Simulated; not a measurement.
# GeCa2Cl6, a composed functional: a self-consistent calculation at fixed positions

Program: an electronic-structure code (development build), plane waves with its own PAW datasets. The cell is a known structure type with other elements put in, then strained and with its atoms displaced. It was generated, and needn't be a real material.

## Input

Lengths are in Å, energies in eV and positions fractional. Keys for the starting density, mixing and convergence are left out.

```yaml
crystal:
  lattice:
    - [-0.029527, 4.720782, 4.71042]
    - [4.730883, -0.039028, 4.719921]
    - [4.724228, 4.72363, -0.032374]
  atoms:
    - { symbol: Ge, position: [0.002077, 0.991014, 0.006265] }
    - { symbol: Ca, position: [0.258999, 0.229796, 0.256653] }
    - { symbol: Ca, position: [0.722776, 0.757661, 0.760069] }
    - { symbol: Cl, position: [0.768056, 0.220565, 0.25859] }
    - { symbol: Cl, position: [0.223843, 0.752117, 0.265406] }
    - { symbol: Cl, position: [0.297427, 0.756603, 0.694666] }
    - { symbol: Cl, position: [0.727941, 0.26773, 0.760358] }
    - { symbol: Cl, position: [0.268328, 0.235006, 0.740846] }
    - { symbol: Cl, position: [0.778121, 0.724376, 0.206894] }
kpoints:
  mp_grid: { grid: [4, 4, 4], shift: [0.0, 0.0, 0.5] }
magnetization:
  spin_polarized: false
scf:
  occupations: { method: fermi_dirac, width: 0.0183 }
  lower_state_search: "off"
hamiltonian:
  pseudopotentials: { kind: paw }
  xc: { exchange: pbe, correlation: lyp }
basis:
  ecutwfc: 420
```

## Result

- Free energy: -14427.9956 eV per cell, -1603.1106 eV per atom (its zero depends on the PAW datasets)
- Energy extrapolated to zero smearing: -14427.9956 eV per cell
- Valence electrons: 76
- k-points at the start of the run: 32
- Spin: not polarised

Electrons near each atom are the smooth valence density's integral over a sphere (radii in Å: Ge 1.40, Ca 1.40, Cl 1.28). The spheres may overlap, only waves up to 11 Å⁻¹ are summed, and the values aren't ionic charges.

| Atom | Electrons |
|---|---|
| Ge 1 | 13.19 |
| Ca 2 | 8.15 |
| Ca 3 | 8.17 |
| Cl 4 | 6.29 |
| Cl 5 | 6.30 |
| Cl 6 | 6.24 |
| Cl 7 | 6.26 |
| Cl 8 | 6.27 |
| Cl 9 | 6.28 |

Long-wave Fourier components of the smooth valence density, as its integral over the cell times exp(-iG·r), in electrons:

| h k l | d, Å | Re | Im |
|---|---|---|---|
| 0 1 0 | 5.493 | 13.8 | 0.83 |
| 0 0 1 | 5.482 | 11.0 | -0.46 |
| 1 0 0 | 5.478 | 9.76 | -0.11 |
| 1 1 1 | 5.433 | 11.7 | -0.03 |
| 0 1 1 | 4.742 | 7.65 | -0.34 |
| 1 0 1 | 4.742 | 7.98 | -1.85 |
| 1 1 0 | 4.731 | 7.65 | -1.22 |
| 1 -1 0 | 3.366 | 13.9 | -2.24 |
| 0 1 -1 | 3.364 | 13.5 | 1.60 |
| 1 0 -1 | 3.357 | 14.9 | 8.71 |
| 1 2 1 | 3.341 | 14.3 | -1.67 |
| 1 1 2 | 3.340 | 13.7 | 1.38 |
| 2 1 1 | 3.334 | 13.8 | -1.72 |
| 1 -1 1 | 2.870 | 9.38 | -1.14 |

This state isn't known to be the ground state.
